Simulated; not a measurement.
# Rb6Cl12Sc2, PBE: a self-consistent calculation at fixed positions

Program: an electronic-structure code (development build), plane waves with its own PAW datasets. The cell is a slab in vacuum. It was generated, and needn't be a real material.

## Input

Lengths are in Å, energies in eV and positions fractional. Keys for the starting density, mixing and convergence are left out.

```yaml
crystal:
  lattice:
    - [7.571119, 0.0, 0.0]
    - [0.023361, -10.838527, 0.0]
    - [0.0, 0.0, 22.97466449]
  atoms:
    - { symbol: Rb, position: [0.611173, 0.356653, 0.3714613] }
    - { symbol: Rb, position: [0.146245, 0.868869, 0.53208897] }
    - { symbol: Rb, position: [0.662029, 0.873624, 0.37009162] }
    - { symbol: Rb, position: [0.137149, 0.352833, 0.523594] }
    - { symbol: Rb, position: [0.092308, 0.632189, 0.3729044] }
    - { symbol: Rb, position: [0.657212, 0.114668, 0.53226446] }
    - { symbol: Cl, position: [0.90077, 0.100708, 0.4455752] }
    - { symbol: Cl, position: [0.40447, 0.652768, 0.59706815] }
    - { symbol: Cl, position: [0.424515, 0.63258, 0.47029312] }
    - { symbol: Cl, position: [0.873764, 0.145295, 0.63002724] }
    - { symbol: Cl, position: [0.858789, 0.613373, 0.44689245] }
    - { symbol: Cl, position: [0.370096, 0.113404, 0.62308863] }
    - { symbol: Cl, position: [0.345319, 0.110557, 0.43879601] }
    - { symbol: Cl, position: [0.816656, 0.608807, 0.60798087] }
    - { symbol: Cl, position: [0.108077, 0.865607, 0.37276596] }
    - { symbol: Cl, position: [0.626776, 0.389247, 0.54155649] }
    - { symbol: Cl, position: [0.082428, 0.335274, 0.36997276] }
    - { symbol: Cl, position: [0.684298, 0.860054, 0.52373453] }
    - { symbol: Sc, position: [0.156829, 0.083949, 0.37326727] }
    - { symbol: Sc, position: [0.622742, 0.626289, 0.53525273] }
kpoints:
  mp_grid: { grid: [3, 2, 1], shift: [0.5, 0.5, 0.0] }
magnetization:
  spin_polarized: false
scf:
  occupations: { method: fermi_dirac }
  lower_state_search: "off"
hamiltonian:
  pseudopotentials: { kind: paw }
  xc: pbe
efield:
  axis: 3
  dipole_correction: true
basis:
  ecutwfc: 420
```

## Result

- Free energy: -36857.4558 eV per cell, -1842.8728 eV per atom (its zero depends on the PAW datasets)
- Energy extrapolated to zero smearing: -36857.2723 eV per cell
- Valence electrons: 160
- k-points at the start of the run: 3
- Spin: not polarised

Electrons near each atom are the smooth valence density's integral over a sphere (radii in Å: Rb 1.40, Cl 1.28, Sc 1.40). The spheres may overlap, only waves up to 11 Å⁻¹ are summed, and the values aren't ionic charges.

| Atom | Electrons |
|---|---|
| Rb 1 | 7.41 |
| Rb 2 | 7.42 |
| Rb 3 | 7.43 |
| Rb 4 | 7.42 |
| Rb 5 | 7.66 |
| Rb 6 | 7.59 |
| Cl 7 | 6.24 |
| Cl 8 | 6.30 |
| Cl 9 | 6.39 |
| Cl 10 | 6.04 |
| Cl 11 | 6.31 |
| Cl 12 | 6.04 |
| Cl 13 | 6.35 |
| Cl 14 | 6.26 |
| Cl 15 | 6.32 |
| Cl 16 | 6.21 |
| Cl 17 | 6.19 |
| Cl 18 | 6.25 |
| Sc 19 | 9.80 |
| Sc 20 | 10.22 |

Long-wave Fourier components of the smooth valence density, as its integral over the cell times exp(-iG·r), in electrons:

| h k l | d, Å | Re | Im |
|---|---|---|---|
| 0 0 1 | 22.975 | -133 | -16.6 |
| 0 0 2 | 11.487 | 68.2 | 18.9 |
| 0 1 0 | 10.838 | 4.86 | 2.83 |
| 0 1 1 | 9.803 | -2.35 | -8.63 |
| 0 1 -1 | 9.803 | -1.85 | 0.07 |
| 0 1 2 | 7.883 | -2.11 | 14.7 |
| 0 1 -2 | 7.883 | -5.58 | -0.38 |
| 0 0 3 | 7.658 | -4.54 | -4.43 |
| 1 0 0 | 7.571 | 1.23 | 6.39 |
| 1 0 1 | 7.191 | -7.70 | -20.7 |
| 1 0 -1 | 7.191 | 12.1 | 5.34 |
| 1 0 2 | 6.322 | 4.63 | 30.1 |
| 1 0 -2 | 6.322 | -24.3 | -9.35 |
| 0 1 3 | 6.255 | 3.88 | -17.3 |

This state isn't known to be the ground state.
